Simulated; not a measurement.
# Bi2Cd2S8Li4, r2SCAN: a self-consistent calculation at fixed positions

Program: an electronic-structure code (development build), plane waves with its own PAW datasets. The cell is a known structure type with other elements put in, at an estimated volume. It was generated, and needn't be a real material.

## Input

Lengths are in Å, energies in eV and positions fractional. Keys for the starting density, mixing and convergence are left out.

```yaml
crystal:
  lattice:
    - [8.060706, 0.0, 0.0]
    - [0.0, 7.060553, 0.0]
    - [0.0, 0.0, 6.574408]
  atoms:
    - { symbol: Bi, position: [0.5, 0.16993, 0.80797] }
    - { symbol: Bi, position: [0.0, 0.83007, 0.30797] }
    - { symbol: Cd, position: [0.5, 0.84284, 0.30459] }
    - { symbol: Cd, position: [0.0, 0.15716, 0.80459] }
    - { symbol: S, position: [0.5, 0.18476, 0.1754] }
    - { symbol: S, position: [0.0, 0.81524, 0.6754] }
    - { symbol: S, position: [0.5, 0.84406, 0.6973] }
    - { symbol: S, position: [0.0, 0.15594, 0.1973] }
    - { symbol: S, position: [0.25928, 0.3368, 0.6806] }
    - { symbol: S, position: [0.24072, 0.6632, 0.1806] }
    - { symbol: S, position: [0.74072, 0.3368, 0.6806] }
    - { symbol: S, position: [0.75928, 0.6632, 0.1806] }
    - { symbol: Li, position: [0.2453, 0.3324, 0.304] }
    - { symbol: Li, position: [0.2547, 0.6676, 0.804] }
    - { symbol: Li, position: [0.7547, 0.3324, 0.304] }
    - { symbol: Li, position: [0.7453, 0.6676, 0.804] }
kpoints:
  mp_grid: { grid: [3, 3, 3], shift: [0.0, 0.0, 0.0] }
magnetization:
  spin_polarized: false
scf:
  occupations: { method: fermi_dirac }
  lower_state_search: "off"
hamiltonian:
  pseudopotentials: { kind: paw }
  xc: r2scan
basis:
  ecutwfc: 500
```

## Result

- Free energy: -49436.9661 eV per cell, -3089.8104 eV per atom (its zero depends on the PAW datasets)
- Energy extrapolated to zero smearing: -49436.8569 eV per cell
- Valence electrons: 130
- k-points at the start of the run: 8
- Spin: not polarised

Electrons near each atom are the smooth valence density's integral over a sphere (radii in Å: Bi 1.40, Cd 1.40, S 1.32, Li 1.40). The spheres may overlap, only waves up to 11 Å⁻¹ are summed, and the values aren't ionic charges.

| Atom | Electrons |
|---|---|
| Bi 1 | 13.02 |
| Bi 2 | 13.02 |
| Cd 3 | 18.68 |
| Cd 4 | 18.68 |
| S 5 | 5.42 |
| S 6 | 5.42 |
| S 7 | 5.42 |
| S 8 | 5.42 |
| S 9 | 5.40 |
| S 10 | 5.40 |
| S 11 | 5.40 |
| S 12 | 5.40 |
| Li 13 | 2.79 |
| Li 14 | 2.79 |
| Li 15 | 2.79 |
| Li 16 | 2.79 |

Long-wave Fourier components of the smooth valence density, as its integral over the cell times exp(-iG·r), in electrons:

| h k l | d, Å | Re | Im |
|---|---|---|---|
| 0 1 0 | 7.061 | 26.6 | 0.00 |
| 1 1 0 | 5.311 | 0.00 | -6.78 |
| 1 -1 0 | 5.311 | 0.00 | 6.78 |
| 1 0 1 | 5.095 | 2.50 | 8.94 |
| 1 0 -1 | 5.095 | 2.50 | -8.94 |
| 0 1 1 | 4.811 | 36.5 | -13.4 |
| 0 1 -1 | 4.811 | -36.5 | -13.4 |
| 1 1 1 | 4.131 | 2.17 | 6.44 |
| 1 1 -1 | 4.131 | 2.17 | -6.44 |
| 1 -1 1 | 4.131 | 2.17 | 6.44 |
| 1 -1 -1 | 4.131 | 2.17 | -6.44 |
| 2 0 0 | 4.030 | 42.8 | 0.00 |
| 0 2 0 | 3.530 | -39.0 | 0.00 |
| 2 1 0 | 3.500 | 42.2 | 0.00 |

This state isn't known to be the ground state.
